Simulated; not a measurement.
# TeCu2Na2O6, r2SCAN with spin-orbit coupling: a self-consistent calculation at fixed positions

Program: an electronic-structure code (development build), plane waves with its own PAW datasets. The cell matches entry 4309206 of the Crystallography Open Database, at 1.038 times its volume per atom.

## Input

Lengths are in Å, energies in eV and positions fractional. Keys for the starting density, mixing and convergence are left out.

```yaml
crystal:
  lattice:
    - [2.889109, 4.392525, 0.0]
    - [2.889109, -4.392525, 0.0]
    - [2.420858, 0.0, -5.504431]
  atoms:
    - { symbol: Te, position: [0.0, 0.0, 0.0] }
    - { symbol: Cu, position: [0.66475, 0.33525, 0.0] }
    - { symbol: Cu, position: [0.33525, 0.66475, 0.0] }
    - { symbol: Na, position: [0.18392, 0.81608, 0.5] }
    - { symbol: Na, position: [0.81608, 0.18392, 0.5] }
    - { symbol: O, position: [0.3568, 0.0304, 0.7879] }
    - { symbol: O, position: [0.9696, 0.6432, 0.2121] }
    - { symbol: O, position: [0.6432, 0.9696, 0.2121] }
    - { symbol: O, position: [0.0304, 0.3568, 0.7879] }
    - { symbol: O, position: [0.7574, 0.7574, 0.836] }
    - { symbol: O, position: [0.2426, 0.2426, 0.164] }
kpoints:
  mp_grid: { grid: [4, 4, 3], shift: [0.5, 0.5, 0.5] }
magnetization:
  noncollinear: true
  spin_orbit: true
scf:
  occupations: { method: fermi_dirac }
hamiltonian:
  pseudopotentials: { kind: paw_fr }
  xc: r2scan
basis:
  ecutwfc: 500
```

## Result

- Free energy: -26628.6562 eV per cell, -2420.7869 eV per atom (its zero depends on the PAW datasets)
- Energy extrapolated to zero smearing: -26628.5700 eV per cell
- Valence electrons: 108
- k-points at the start of the run: 16
- Spin: spinor wavefunctions, with every site's spin moment under 0.01 μB

Electrons near each atom are the smooth valence density's integral over a sphere (radii in Å: Te 1.40, Cu 1.40, Na 1.40, O 0.95). The spheres may overlap, only waves up to 11 Å⁻¹ are summed, and the values aren't ionic charges.

| Atom | Electrons |
|---|---|
| Te 1 | 15.04 |
| Cu 2 | 18.77 |
| Cu 3 | 18.77 |
| Na 4 | 8.38 |
| Na 5 | 8.38 |
| O 6 | 5.72 |
| O 7 | 5.72 |
| O 8 | 5.72 |
| O 9 | 5.72 |
| O 10 | 5.72 |
| O 11 | 5.72 |

Long-wave Fourier components of the smooth valence density, as its integral over the cell times exp(-iG·r), in electrons:

| h k l | d, Å | Re | Im |
|---|---|---|---|
| 0 0 1 | 5.504 | 42.5 | 0.00 |
| 0 1 0 | 4.531 | 5.48 | 0.00 |
| 1 0 0 | 4.531 | 5.48 | 0.00 |
| 1 -1 0 | 4.393 | -13.5 | 0.00 |
| 0 1 1 | 4.301 | -9.01 | 0.00 |
| 1 0 1 | 4.301 | -9.01 | 0.00 |
| 1 -1 1 | 3.433 | 7.73 | 0.00 |
| 1 -1 -1 | 3.433 | 7.73 | 0.00 |
| 0 1 -1 | 3.024 | -10.9 | 0.00 |
| 1 0 -1 | 3.024 | -10.9 | 0.00 |
| 1 1 1 | 2.879 | 26.7 | 0.00 |
| 0 1 2 | 2.824 | -7.20 | 0.00 |
| 1 0 2 | 2.824 | -7.20 | 0.00 |
| 0 0 2 | 2.752 | 30.0 | 0.00 |

A later search on this cell and these settings reached a state 54 meV per atom lower, so the state above isn't the ground state.
